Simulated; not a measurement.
# K3Br4, r2SCAN: a self-consistent calculation at fixed positions

Program: an electronic-structure code (development build), plane waves with its own PAW datasets. The cell is a crystal's, with a point defect. It was generated, and needn't be a real material.

## Input

Lengths are in Å, energies in eV and positions fractional. Keys for the starting density, mixing and convergence are left out.

```yaml
crystal:
  lattice:
    - [-3.369371, -0.001455, 3.309317]
    - [3.381826, -6.610584, 3.324683]
    - [3.154225, 6.380073, 3.091262]
  atoms:
    - { symbol: K, position: [0.989431, 0.505472, 0.547189] }
    - { symbol: K, position: [0.663942, 0.934653, 0.517761] }
    - { symbol: K, position: [0.533588, 0.500912, 0.962808] }
    - { symbol: Br, position: [0.009157, 0.267427, 0.750299] }
    - { symbol: Br, position: [0.054986, 0.792403, 0.257643] }
    - { symbol: Br, position: [0.534823, 0.291394, 0.248465] }
    - { symbol: Br, position: [0.472588, 0.71822, 0.713777] }
kpoints:
  mp_grid: { grid: [4, 3, 3], shift: [0.5, 0.0, 0.0] }
magnetization:
  spin_polarized: false
scf:
  occupations: { method: fermi_dirac }
  lower_state_search: "off"
hamiltonian:
  pseudopotentials: { kind: paw }
  xc: r2scan
basis:
  ecutwfc: 500
```

## Result

- Free energy: -15808.4070 eV per cell, -2258.3439 eV per atom (its zero depends on the PAW datasets)
- Energy extrapolated to zero smearing: -15808.2568 eV per cell
- Valence electrons: 55
- k-points at the start of the run: 18
- Spin: not polarised

Electrons near each atom are the smooth valence density's integral over a sphere (radii in Å: K 1.40, Br 1.40). The spheres may overlap, only waves up to 11 Å⁻¹ are summed, and the values aren't ionic charges.

| Atom | Electrons |
|---|---|
| K 1 | 7.90 |
| K 2 | 7.91 |
| K 3 | 7.85 |
| Br 4 | 6.10 |
| Br 5 | 6.05 |
| Br 6 | 5.94 |
| Br 7 | 6.14 |

Long-wave Fourier components of the smooth valence density, as its integral over the cell times exp(-iG·r), in electrons:

| h k l | d, Å | Re | Im |
|---|---|---|---|
| 0 1 0 | 7.661 | -10.4 | 3.38 |
| 0 0 1 | 7.307 | -9.23 | 4.85 |
| 0 1 -1 | 6.489 | -6.62 | 0.17 |
| 1 0 0 | 4.722 | -3.38 | 5.88 |
| 0 1 1 | 4.574 | -6.12 | -8.58 |
| 1 -1 0 | 4.046 | -1.16 | 4.42 |
| 1 0 -1 | 3.994 | -7.31 | -4.49 |
| 1 1 0 | 3.994 | 0.18 | 1.03 |
| 0 2 -1 | 3.989 | -7.69 | -6.88 |
| 1 0 1 | 3.938 | -8.40 | -3.85 |
| 0 1 -2 | 3.837 | -5.77 | 3.09 |
| 0 2 0 | 3.830 | 1.25 | 7.41 |
| 1 1 -1 | 3.821 | 1.14 | 0.59 |
| 1 -1 1 | 3.816 | -4.29 | -7.80 |

This state isn't known to be the ground state.
